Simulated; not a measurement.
# Pt2AsKO4, PBE: a self-consistent calculation at fixed positions

Program: an electronic-structure code (development build), plane waves with its own PAW datasets. The cell is a known structure type with other elements put in, then strained and with its atoms displaced. It was generated, and needn't be a real material.

## Input

Lengths are in Å, energies in eV and positions fractional. Keys for the starting density, mixing and convergence are left out.

```yaml
crystal:
  lattice:
    - [-2.847092, 2.930761, 3.435802]
    - [2.859332, -2.859773, 3.38683]
    - [2.813802, 2.826483, -3.376626]
  atoms:
    - { symbol: Pt, position: [0.268664, 0.745029, 0.512655] }
    - { symbol: Pt, position: [0.737947, 0.219805, 0.483864] }
    - { symbol: As, position: [0.988595, 0.023263, 0.996251] }
    - { symbol: K, position: [0.501763, 0.512826, 0.013417] }
    - { symbol: O, position: [0.022168, 0.695297, 0.981553] }
    - { symbol: O, position: [0.297743, 0.304183, 0.29997] }
    - { symbol: O, position: [0.712013, 0.056892, 0.025151] }
    - { symbol: O, position: [0.934749, 0.955741, 0.619161] }
kpoints:
  mp_grid: { grid: [4, 4, 5], shift: [0.0, 0.5, 0.5] }
magnetization:
  spin_polarized: false
scf:
  occupations: { method: methfessel_paxton, width: 0.0578 }
  lower_state_search: "off"
hamiltonian:
  pseudopotentials: { kind: paw }
  xc: pbe
basis:
  ecutwfc: 420
```

## Result

- Free energy: -33701.4666 eV per cell, -4212.6833 eV per atom (its zero depends on the PAW datasets)
- Energy extrapolated to zero smearing: -33701.4669 eV per cell
- Valence electrons: 84
- k-points at the start of the run: 40
- Spin: not polarised

Electrons near each atom are the smooth valence density's integral over a sphere (radii in Å: Pt 1.40, As 1.40, K 1.40, O 0.95). The spheres may overlap, only waves up to 11 Å⁻¹ are summed, and the values aren't ionic charges.

| Atom | Electrons |
|---|---|
| Pt 1 | 16.75 |
| Pt 2 | 16.88 |
| As 3 | 17.45 |
| K 4 | 7.93 |
| O 5 | 5.67 |
| O 6 | 5.89 |
| O 7 | 5.91 |
| O 8 | 5.72 |

Long-wave Fourier components of the smooth valence density, as its integral over the cell times exp(-iG·r), in electrons:

| h k l | d, Å | Re | Im |
|---|---|---|---|
| 1 0 0 | 4.445 | 9.74 | 2.35 |
| 0 1 0 | 4.370 | 13.7 | -1.23 |
| 0 1 -1 | 4.355 | 11.8 | -2.51 |
| 1 0 -1 | 4.354 | 11.6 | -1.12 |
| 1 -1 0 | 4.064 | -4.43 | 7.02 |
| 0 0 1 | 4.017 | -4.28 | -2.13 |
| 1 1 -1 | 3.411 | -10.3 | -2.68 |
| 1 -1 1 | 2.878 | 26.9 | -2.13 |
| 1 -1 -1 | 2.836 | 25.0 | -0.09 |
| 2 0 -1 | 2.628 | 31.3 | -11.5 |
| 1 1 0 | 2.622 | 31.2 | 13.5 |
| 0 2 -1 | 2.597 | 28.6 | -11.0 |
| 1 1 -2 | 2.578 | 32.6 | 11.6 |
| 2 -1 0 | 2.426 | 3.64 | -5.70 |

This state isn't known to be the ground state.
